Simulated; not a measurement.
# Br4Cu4Se4Hg4, a composed functional: a self-consistent calculation at fixed positions

Program: an electronic-structure code (development build), plane waves with its own PAW datasets. The cell is a slab in vacuum. It was generated, and needn't be a real material.

## Input

Lengths are in Å, energies in eV and positions fractional. Keys for the starting density, mixing and convergence are left out.

```yaml
crystal:
  lattice:
    - [9.425965, 0.0, 0.0]
    - [0.009171, -9.320784, 0.0]
    - [0.0, 0.0, 19.42193392]
  atoms:
    - { symbol: Br, position: [0.265388, 0.45711, 0.4472146] }
    - { symbol: Br, position: [0.758849, 0.534876, 0.44217788] }
    - { symbol: Cu, position: [0.081083, 0.200763, 0.43815662] }
    - { symbol: Cu, position: [0.412776, 0.213713, 0.43918579] }
    - { symbol: Cu, position: [0.607402, 0.784381, 0.44395368] }
    - { symbol: Cu, position: [0.931864, 0.779212, 0.45042812] }
    - { symbol: Br, position: [0.254216, 0.011376, 0.43764952] }
    - { symbol: Br, position: [0.746704, 0.985898, 0.44570452] }
    - { symbol: Se, position: [0.033138, 0.756011, 0.54416966] }
    - { symbol: Se, position: [0.492547, 0.78221, 0.54133724] }
    - { symbol: Se, position: [0.535597, 0.232874, 0.56235048] }
    - { symbol: Se, position: [0.000693, 0.257504, 0.55088424] }
    - { symbol: Hg, position: [0.276678, 0.765451, 0.54241757] }
    - { symbol: Hg, position: [0.748599, 0.20244, 0.54838428] }
    - { symbol: Hg, position: [0.010764, 0.514975, 0.5536549] }
    - { symbol: Hg, position: [0.483509, 0.488407, 0.54362825] }
kpoints:
  mp_grid: { grid: [2, 2, 1], shift: [0.5, 0.0, 0.0] }
magnetization:
  spin_polarized: false
scf:
  occupations: { method: fermi_dirac }
  lower_state_search: "off"
hamiltonian:
  pseudopotentials: { kind: paw }
  xc: { exchange: rpw86, correlation: vwn5 }
efield:
  axis: 3
  dipole_correction: true
basis:
  ecutwfc: 420
```

## Result

- Free energy: -116297.0410 eV per cell, -7268.5651 eV per atom (its zero depends on the PAW datasets)
- Energy extrapolated to zero smearing: -116297.0382 eV per cell
- Valence electrons: 248
- k-points at the start of the run: 2
- Spin: not polarised

Electrons near each atom are the smooth valence density's integral over a sphere (radii in Å: Br 1.40, Cu 1.40, Se 1.40, Hg 1.40). The spheres may overlap, only waves up to 11 Å⁻¹ are summed, and the values aren't ionic charges.

| Atom | Electrons |
|---|---|
| Br 1 | 6.08 |
| Br 2 | 6.05 |
| Cu 3 | 18.29 |
| Cu 4 | 18.20 |
| Cu 5 | 18.59 |
| Cu 6 | 18.58 |
| Br 7 | 6.13 |
| Br 8 | 6.17 |
| Se 9 | 15.73 |
| Se 10 | 15.81 |
| Se 11 | 15.73 |
| Se 12 | 15.22 |
| Hg 13 | 19.19 |
| Hg 14 | 19.07 |
| Hg 15 | 18.80 |
| Hg 16 | 18.56 |

Long-wave Fourier components of the smooth valence density, as the integral over the cell of the density times exp(-iG·r), in electrons:

| h k l | d, Å | Re | Im |
|---|---|---|---|
| 0 0 1 | 19.422 | -232 | 6.29 |
| 0 0 2 | 9.711 | 187 | -12.6 |
| 1 0 0 | 9.426 | -1.07 | -2.91 |
| 0 1 0 | 9.321 | -8.29 | 1.29 |
| 1 0 1 | 8.480 | 0.13 | 2.05 |
| 1 0 -1 | 8.480 | 1.71 | 3.37 |
| 0 1 1 | 8.403 | 9.30 | -16.8 |
| 0 1 -1 | 8.403 | 6.91 | 11.1 |
| 1 0 2 | 6.764 | 0.45 | -0.89 |
| 1 0 -2 | 6.764 | -1.55 | -3.48 |
| 0 1 2 | 6.724 | -9.60 | 32.5 |
| 0 1 -2 | 6.724 | -5.52 | -18.4 |
| 1 1 0 | 6.631 | -1.55 | 7.70 |
| 1 -1 0 | 6.624 | -5.91 | 3.22 |

This state isn't known to be the ground state.
